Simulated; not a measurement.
# SmPd2Ga2, PBE: a self-consistent calculation at fixed positions

Program: an electronic-structure code (development build), plane waves with its own PAW datasets. The cell is strained, with displaced atoms. It was generated, and needn't be a real material.

## Input

Lengths are in Å, energies in eV and positions fractional. Keys for the starting density, mixing and convergence are left out.

```yaml
crystal:
  lattice:
    - [0.011364, 4.275099, -0.005505]
    - [4.3336, 0.011364, 0.015093]
    - [2.153846, 2.150029, -5.279147]
  atoms:
    - { symbol: Sm, position: [0.949929, 0.982738, 0.02759] }
    - { symbol: Pd, position: [0.76184, 0.243492, 0.52195] }
    - { symbol: Pd, position: [0.254989, 0.75219, 0.516187] }
    - { symbol: Ga, position: [0.415161, 0.416724, 0.238557] }
    - { symbol: Ga, position: [0.585412, 0.638396, 0.739757] }
kpoints:
  mp_grid: { grid: [5, 5, 4], shift: [0.0, 0.0, 0.0] }
magnetization:
  spin_polarized: false
scf:
  occupations: { method: fermi_dirac }
  lower_state_search: "off"
hamiltonian:
  pseudopotentials: { kind: paw }
  xc: pbe
basis:
  ecutwfc: 420
```

## Result

- Free energy: -29755.0075 eV per cell, -5951.0015 eV per atom (its zero depends on the PAW datasets)
- Energy extrapolated to zero smearing: -29754.5551 eV per cell
- Valence electrons: 78
- k-points at the start of the run: 51
- Spin: not polarised

Electrons near each atom are the smooth valence density's integral over a sphere (radii in Å: Sm 1.40, Pd 1.40, Ga 1.40). The spheres may overlap, only waves up to 11 Å⁻¹ are summed, and the values aren't ionic charges.

| Atom | Electrons |
|---|---|
| Sm 1 | 13.60 |
| Pd 2 | 17.38 |
| Pd 3 | 17.44 |
| Ga 4 | 12.17 |
| Ga 5 | 12.45 |

Long-wave Fourier components of the smooth valence density, as its integral over the cell times exp(-iG·r), in electrons:

| h k l | d, Å | Re | Im |
|---|---|---|---|
| 0 0 1 | 5.284 | -18.3 | 1.53 |
| 0 1 0 | 4.019 | -4.12 | 3.96 |
| 0 1 1 | 4.000 | -2.71 | 0.76 |
| 1 0 1 | 3.967 | -0.94 | 1.05 |
| 1 0 0 | 3.959 | -6.96 | 3.37 |
| 1 1 1 | 3.051 | 2.36 | 4.08 |
| 1 -1 0 | 3.035 | 2.86 | 6.45 |
| 0 1 -1 | 2.743 | 17.3 | -0.55 |
| 0 1 2 | 2.724 | 20.5 | -2.28 |
| 1 0 2 | 2.722 | 23.5 | 1.39 |
| 1 0 -1 | 2.715 | 15.4 | 3.08 |
| 1 1 0 | 2.646 | 33.3 | 1.28 |
| 0 0 2 | 2.642 | 10.5 | -9.84 |
| 1 -1 1 | 2.640 | 25.3 | -4.25 |

This state isn't known to be the ground state.
